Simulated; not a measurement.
# O4Cu4Cs4, r2SCAN: a self-consistent calculation at fixed positions

Program: an electronic-structure code (development build), plane waves with its own PAW datasets. The cell matches entry 1536958 of the Crystallography Open Database, at 0.984 times its volume per atom.

## Input

Lengths are in Å, energies in eV and positions fractional. Keys for the starting density, mixing and convergence are left out.

```yaml
crystal:
  lattice:
    - [2.9339512, 5.0920143, 0.0]
    - [2.9339512, -5.0920143, 0.0]
    - [0.0, 0.0, -10.11837654]
  atoms:
    - { symbol: O, position: [0.8739, 0.1261, 0.375] }
    - { symbol: O, position: [0.8739, 0.1261, 0.875] }
    - { symbol: O, position: [0.1261, 0.8739, 0.125] }
    - { symbol: O, position: [0.1261, 0.8739, 0.625] }
    - { symbol: Cu, position: [0.0, 0.0, 0.0] }
    - { symbol: Cu, position: [0.0, 0.0, 0.5] }
    - { symbol: Cu, position: [0.0, 0.0, 0.25] }
    - { symbol: Cu, position: [0.0, 0.0, 0.75] }
    - { symbol: Cs, position: [0.3285, 0.6715, 0.375] }
    - { symbol: Cs, position: [0.3285, 0.6715, 0.875] }
    - { symbol: Cs, position: [0.6715, 0.3285, 0.125] }
    - { symbol: Cs, position: [0.6715, 0.3285, 0.625] }
kpoints:
  mp_grid: { grid: [4, 4, 2], shift: [0.0, 0.0, 0.5] }
magnetization:
  spin_polarized: true
scf:
  occupations: { method: fermi_dirac }
hamiltonian:
  pseudopotentials: { kind: paw }
  xc: r2scan
total_charge: -1
basis:
  ecutwfc: 500
```

## Result

- Free energy: -51537.0159 eV per cell, -4294.7513 eV per atom (its zero depends on the PAW datasets)
- Energy extrapolated to zero smearing: -51536.9626 eV per cell
- Valence electrons: 137
- k-points at the start of the run: 7
- Spin: collinear, with every site's spin moment under 0.01 μB

Electrons near each atom are the smooth valence density's integral over a sphere (radii in Å: O 0.95, Cu 1.40, Cs 1.40). The spheres may overlap, only waves up to 11 Å⁻¹ are summed, and the values aren't ionic charges.

| Atom | Electrons |
|---|---|
| O 1 | 5.71 |
| O 2 | 5.71 |
| O 3 | 5.71 |
| O 4 | 5.71 |
| Cu 5 | 19.37 |
| Cu 6 | 19.37 |
| Cu 7 | 19.37 |
| Cu 8 | 19.37 |
| Cs 9 | 6.71 |
| Cs 10 | 6.71 |
| Cs 11 | 6.71 |
| Cs 12 | 6.71 |

Long-wave Fourier components of the smooth valence density, as its integral over the cell times exp(-iG·r), in electrons:

| h k l | d, Å | Re | Im |
|---|---|---|---|
| 1 -1 0 | 5.092 | 55.1 | 0.00 |
| 0 1 0 | 5.084 | 73.2 | 0.00 |
| 1 0 0 | 5.084 | 73.2 | 0.00 |
| 1 -1 2 | 3.589 | -33.6 | 0.00 |
| 1 -1 -2 | 3.589 | 33.6 | 0.00 |
| 1 -2 0 | 2.938 | 55.9 | 0.00 |
| 2 -1 0 | 2.938 | 55.9 | 0.00 |
| 1 1 0 | 2.934 | 86.5 | 0.00 |
| 2 -2 0 | 2.546 | 34.5 | 0.00 |
| 0 2 0 | 2.542 | 48.7 | 0.00 |
| 2 0 0 | 2.542 | 48.7 | 0.00 |
| 1 -2 2 | 2.541 | -11.2 | 0.00 |
| 1 -2 -2 | 2.541 | 11.2 | 0.00 |
| 2 -1 2 | 2.541 | -11.2 | 0.00 |

This state isn't known to be the ground state.
